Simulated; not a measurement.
# Hf3PtBr2N2, a composed functional: a self-consistent calculation at fixed positions

Program: an electronic-structure code (development build), plane waves with its own PAW datasets. The cell is a stack of two films. It was generated, and needn't be a real material.

## Input

Lengths are in Å, energies in eV and positions fractional. Keys for the starting density, mixing and convergence are left out.

```yaml
crystal:
  lattice:
    - [4.353187, -0.103802, 0.046154]
    - [-0.081169, 3.39613, 0.010405]
    - [0.122096, 0.0352, 11.435605]
  atoms:
    - { symbol: Hf, position: [0.480187, 0.299048, 0.100586] }
    - { symbol: Pt, position: [0.989023, 0.813655, 0.101971] }
    - { symbol: Br, position: [0.430173, 0.182912, 0.841995] }
    - { symbol: Br, position: [0.942729, 0.68565, 0.332604] }
    - { symbol: "N", position: [0.421339, 0.185485, 0.554575] }
    - { symbol: "N", position: [0.931956, 0.708392, 0.620602] }
    - { symbol: Hf, position: [0.431666, 0.694439, 0.665396] }
    - { symbol: Hf, position: [0.932347, 0.210334, 0.50898] }
kpoints:
  mp_grid: { grid: [4, 5, 2], shift: [0.0, 0.0, 0.0] }
magnetization:
  spin_polarized: false
scf:
  occupations: { method: fermi_dirac }
  lower_state_search: "off"
hamiltonian:
  pseudopotentials: { kind: paw }
  xc: { exchange: b88, correlation: vwn5 }
basis:
  ecutwfc: 420
```

## Result

- Free energy: -66641.4642 eV per cell, -8330.1830 eV per atom (its zero depends on the PAW datasets)
- Energy extrapolated to zero smearing: -66641.4182 eV per cell
- Valence electrons: 120
- k-points at the start of the run: 22
- Spin: not polarised

Electrons near each atom are the smooth valence density's integral over a sphere (radii in Å: Hf 1.40, Pt 1.40, Br 1.40, N 1.02). The spheres may overlap, only waves up to 11 Å⁻¹ are summed, and the values aren't ionic charges.

| Atom | Electrons |
|---|---|
| Hf 1 | 23.86 |
| Pt 2 | 17.10 |
| Br 3 | 6.25 |
| Br 4 | 6.30 |
| N 5 | 5.05 |
| N 6 | 5.05 |
| Hf 7 | 24.22 |
| Hf 8 | 24.22 |

Long-wave Fourier components of the smooth valence density, as its integral over the cell times exp(-iG·r), in electrons:

| h k l | d, Å | Re | Im |
|---|---|---|---|
| 0 0 1 | 11.434 | -11.4 | 2.65 |
| 0 0 2 | 5.717 | 21.8 | -56.9 |
| 1 0 0 | 4.349 | -6.22 | -2.27 |
| 1 0 1 | 4.094 | -9.71 | -23.1 |
| 1 0 -1 | 4.036 | -25.9 | 9.89 |
| 0 0 3 | 3.811 | -9.99 | -20.0 |
| 1 0 2 | 3.498 | 13.8 | 27.6 |
| 1 0 -2 | 3.426 | 27.0 | -8.06 |
| 0 1 0 | 3.393 | -2.04 | -6.74 |
| 0 1 1 | 3.259 | -14.9 | -1.38 |
| 0 1 -1 | 3.247 | 12.2 | 3.68 |
| 0 1 2 | 2.927 | 15.2 | -23.2 |
| 0 1 -2 | 2.909 | 0.19 | -34.3 |
| 1 0 3 | 2.897 | -22.2 | -1.77 |

This state isn't known to be the ground state.
